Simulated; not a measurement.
# Cl4Se4Nb2, a composed functional: a self-consistent calculation at fixed positions

Program: an electronic-structure code (development build), plane waves with its own PAW datasets. The cell is strained, with displaced atoms. It was generated, and needn't be a real material.

## Input

Lengths are in Å, energies in eV and positions fractional. Keys for the starting density, mixing and convergence are left out.

```yaml
crystal:
  lattice:
    - [6.447575, -0.10692, 0.099104]
    - [-3.315674, 5.790175, -0.01265]
    - [-2.612397, 1.880042, 6.284772]
  atoms:
    - { symbol: Cl, position: [0.570186, 0.348372, 0.205437] }
    - { symbol: Cl, position: [0.427732, 0.654431, 0.783983] }
    - { symbol: Se, position: [0.918551, 0.109385, 0.67647] }
    - { symbol: Se, position: [0.085203, 0.8978, 0.331428] }
    - { symbol: Cl, position: [0.140154, 0.485849, 0.223228] }
    - { symbol: Cl, position: [0.846676, 0.491324, 0.795605] }
    - { symbol: Se, position: [0.254191, 0.035568, 0.856904] }
    - { symbol: Se, position: [0.74386, 0.969615, 0.135312] }
    - { symbol: Nb, position: [0.129306, 0.252294, 0.007393] }
    - { symbol: Nb, position: [0.872122, 0.742419, 0.995321] }
kpoints:
  mp_grid: { grid: [4, 4, 3], shift: [0.5, 0.5, 0.0] }
magnetization:
  spin_polarized: false
scf:
  occupations: { method: fermi_dirac, width: 0.069 }
  lower_state_search: "off"
hamiltonian:
  pseudopotentials: { kind: paw }
  xc: { exchange: r2scan, correlation: pbe }
basis:
  ecutwfc: 500
```

## Result

- Free energy: -35381.9433 eV per cell, -3538.1943 eV per atom (its zero depends on the PAW datasets)
- Energy extrapolated to zero smearing: -35381.9432 eV per cell
- Valence electrons: 118
- k-points at the start of the run: 24
- Spin: not polarised

Electrons near each atom are the smooth valence density's integral over a sphere (radii in Å: Cl 1.28, Se 1.40, Nb 1.40). The spheres may overlap, only waves up to 11 Å⁻¹ are summed, and the values aren't ionic charges.

| Atom | Electrons |
|---|---|
| Cl 1 | 6.32 |
| Cl 2 | 6.30 |
| Se 3 | 15.24 |
| Se 4 | 15.19 |
| Cl 5 | 6.29 |
| Cl 6 | 6.31 |
| Se 7 | 15.26 |
| Se 8 | 15.23 |
| Nb 9 | 11.47 |
| Nb 10 | 11.41 |

Long-wave Fourier components of the smooth valence density, as its integral over the cell times exp(-iG·r), in electrons:

| h k l | d, Å | Re | Im |
|---|---|---|---|
| 0 0 1 | 6.312 | 32.4 | 0.53 |
| 0 1 0 | 5.496 | 30.8 | -1.71 |
| 1 0 0 | 5.441 | 34.1 | -0.15 |
| 1 -1 -1 | 5.279 | 14.5 | 0.00 |
| 1 -1 0 | 5.105 | 24.5 | 0.16 |
| 0 1 1 | 4.894 | 12.1 | -0.35 |
| 1 0 -1 | 4.575 | -3.51 | 1.58 |
| 1 0 1 | 3.780 | 4.83 | 1.35 |
| 0 1 -1 | 3.659 | -6.34 | -1.01 |
| 1 -1 -2 | 3.458 | -32.2 | -0.81 |
| 1 -2 -1 | 3.329 | 4.13 | 1.20 |
| 1 -1 1 | 3.314 | 6.00 | 0.13 |
| 1 1 0 | 3.237 | 8.69 | -1.41 |
| 2 -1 -1 | 3.201 | 5.65 | -0.18 |

This state isn't known to be the ground state.
